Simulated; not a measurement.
# Sc2Ni4, r2SCAN with spin-orbit coupling: a self-consistent calculation at fixed positions

Program: an electronic-structure code (development build), plane waves with its own PAW datasets. The cell is a known structure type with other elements put in, at an estimated volume. It was generated, and needn't be a real material.

## Input

Lengths are in Å, energies in eV and positions fractional. Keys for the starting density, mixing and convergence are left out.

```yaml
crystal:
  lattice:
    - [0.0, 3.520141, 3.520141]
    - [3.520141, 0.0, 3.520141]
    - [3.520141, 3.520141, 0.0]
  atoms:
    - { symbol: Sc, position: [0.0, 0.0, 0.0] }
    - { symbol: Sc, position: [0.25, 0.25, 0.25] }
    - { symbol: Ni, position: [0.625, 0.625, 0.625], spin: 2, spin_axis: [0.70711, 0.70711, 0.0] }
    - { symbol: Ni, position: [0.125, 0.625, 0.625], spin: 2, spin_axis: [0.70711, 0.70711, 0.0] }
    - { symbol: Ni, position: [0.625, 0.625, 0.125], spin: 2, spin_axis: [0.70711, 0.70711, 0.0] }
    - { symbol: Ni, position: [0.625, 0.125, 0.625], spin: 2, spin_axis: [0.70711, 0.70711, 0.0] }
kpoints:
  mp_grid: { grid: [5, 5, 5], shift: [0.0, 0.0, 0.0] }
magnetization:
  noncollinear: true
  spin_orbit: true
scf:
  occupations: { method: fermi_dirac, width: 0.1062 }
hamiltonian:
  pseudopotentials: { kind: paw_fr }
  xc: r2scan
basis:
  ecutwfc: 500
```

## Result

- Free energy: -27657.7078 eV per cell, -4609.6180 eV per atom (its zero depends on the PAW datasets)
- Energy extrapolated to zero smearing: -27657.6203 eV per cell
- Valence electrons: 94
- k-points at the start of the run: 27
- Spin: spinor wavefunctions, with every site's spin moment under 0.01 μB

Electrons near each atom are the smooth valence density's integral over a sphere (radii in Å: Sc 1.40, Ni 1.38). The spheres may overlap, only waves up to 11 Å⁻¹ are summed, and the values aren't ionic charges.

| Atom | Electrons |
|---|---|
| Sc 1 | 9.40 |
| Sc 2 | 9.40 |
| Ni 3 | 17.82 |
| Ni 4 | 17.82 |
| Ni 5 | 17.82 |
| Ni 6 | 17.82 |

Long-wave Fourier components of the smooth valence density, as its integral over the cell times exp(-iG·r), in electrons:

| h k l | d, Å | Re | Im |
|---|---|---|---|
| 0 0 1 | 4.065 | -13.9 | 13.9 |
| 0 1 0 | 4.065 | -13.9 | 13.9 |
| 1 0 0 | 4.065 | -13.9 | 13.9 |
| 1 1 1 | 4.065 | -13.9 | -13.9 |
| 0 1 -1 | 2.489 | 10.5 | 0.00 |
| 1 0 -1 | 2.489 | 10.5 | 0.00 |
| 1 1 2 | 2.489 | 10.5 | 0.00 |
| 1 2 1 | 2.489 | 10.5 | 0.00 |
| 1 -1 0 | 2.489 | 10.5 | 0.00 |
| 2 1 1 | 2.489 | 10.5 | 0.00 |
| 0 1 2 | 2.123 | 19.9 | 19.9 |
| 0 2 1 | 2.123 | 19.9 | 19.9 |
| 1 0 2 | 2.123 | 19.9 | 19.9 |
| 1 1 -1 | 2.123 | 19.9 | -19.9 |

This state isn't known to be the ground state.
